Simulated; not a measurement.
# BiBa2Sb2, a composed functional: a self-consistent calculation at fixed positions

Program: an electronic-structure code (development build), plane waves with its own PAW datasets. The cell is strained, with displaced atoms. It was generated, and needn't be a real material.

## Input

Lengths are in Å, energies in eV and positions fractional. Keys for the starting density, mixing and convergence are left out.

```yaml
crystal:
  lattice:
    - [-2.51224, 3.943434, 4.733614]
    - [4.89766, -0.053058, -0.020321]
    - [2.427308, 4.014114, -4.829703]
  atoms:
    - { symbol: Bi, position: [0.014602, 0.033655, 0.972389] }
    - { symbol: Ba, position: [0.717274, 0.167574, 0.300126] }
    - { symbol: Ba, position: [0.232776, 0.785888, 0.723152] }
    - { symbol: Sb, position: [0.683799, 0.470696, 0.658732] }
    - { symbol: Sb, position: [0.269467, 0.486261, 0.314091] }
kpoints:
  mp_grid: { grid: [3, 4, 3], shift: [0.0, 0.5, 0.0] }
magnetization:
  spin_polarized: false
scf:
  occupations: { method: cold, width: 0.0675 }
  lower_state_search: "off"
hamiltonian:
  pseudopotentials: { kind: paw }
  xc: { exchange: { rpbe: 0.69, pbe: 0.31 }, correlation: pbesol }
basis:
  ecutwfc: 420
```

## Result

- Free energy: -37361.6537 eV per cell, -7472.3307 eV per atom (its zero depends on the PAW datasets)
- Energy extrapolated to zero smearing: -37361.6527 eV per cell
- Valence electrons: 65
- k-points at the start of the run: 18
- Spin: not polarised

Electrons near each atom are the smooth valence density's integral over a sphere (radii in Å: Bi 1.40, Ba 1.40, Sb 1.40). The spheres may overlap, only waves up to 11 Å⁻¹ are summed, and the values aren't ionic charges.

| Atom | Electrons |
|---|---|
| Bi 1 | 12.83 |
| Ba 2 | 7.39 |
| Ba 3 | 7.42 |
| Sb 4 | 13.14 |
| Sb 5 | 13.11 |

Long-wave Fourier components of the smooth valence density, as its integral over the cell times exp(-iG·r), in electrons:

| h k l | d, Å | Re | Im |
|---|---|---|---|
| 0 0 1 | 6.186 | -3.26 | 1.44 |
| 1 0 0 | 6.035 | 5.03 | -2.26 |
| 1 0 -1 | 4.770 | 22.5 | -4.25 |
| 1 -1 -1 | 4.372 | -12.2 | 0.98 |
| 0 1 0 | 4.341 | -7.98 | -4.73 |
| 1 -1 0 | 4.211 | 5.05 | 1.19 |
| 0 1 1 | 4.130 | 11.0 | 1.32 |
| 1 0 1 | 3.977 | 4.84 | -2.02 |
| 0 1 -1 | 3.166 | 21.5 | -1.37 |
| 1 -1 -2 | 3.155 | 27.9 | -2.75 |
| 2 -1 -1 | 3.148 | 15.4 | 0.59 |
| 0 0 2 | 3.093 | -8.78 | 1.95 |
| 1 1 0 | 3.091 | 19.4 | 1.12 |
| 2 0 0 | 3.018 | -13.5 | -8.02 |

This state isn't known to be the ground state.
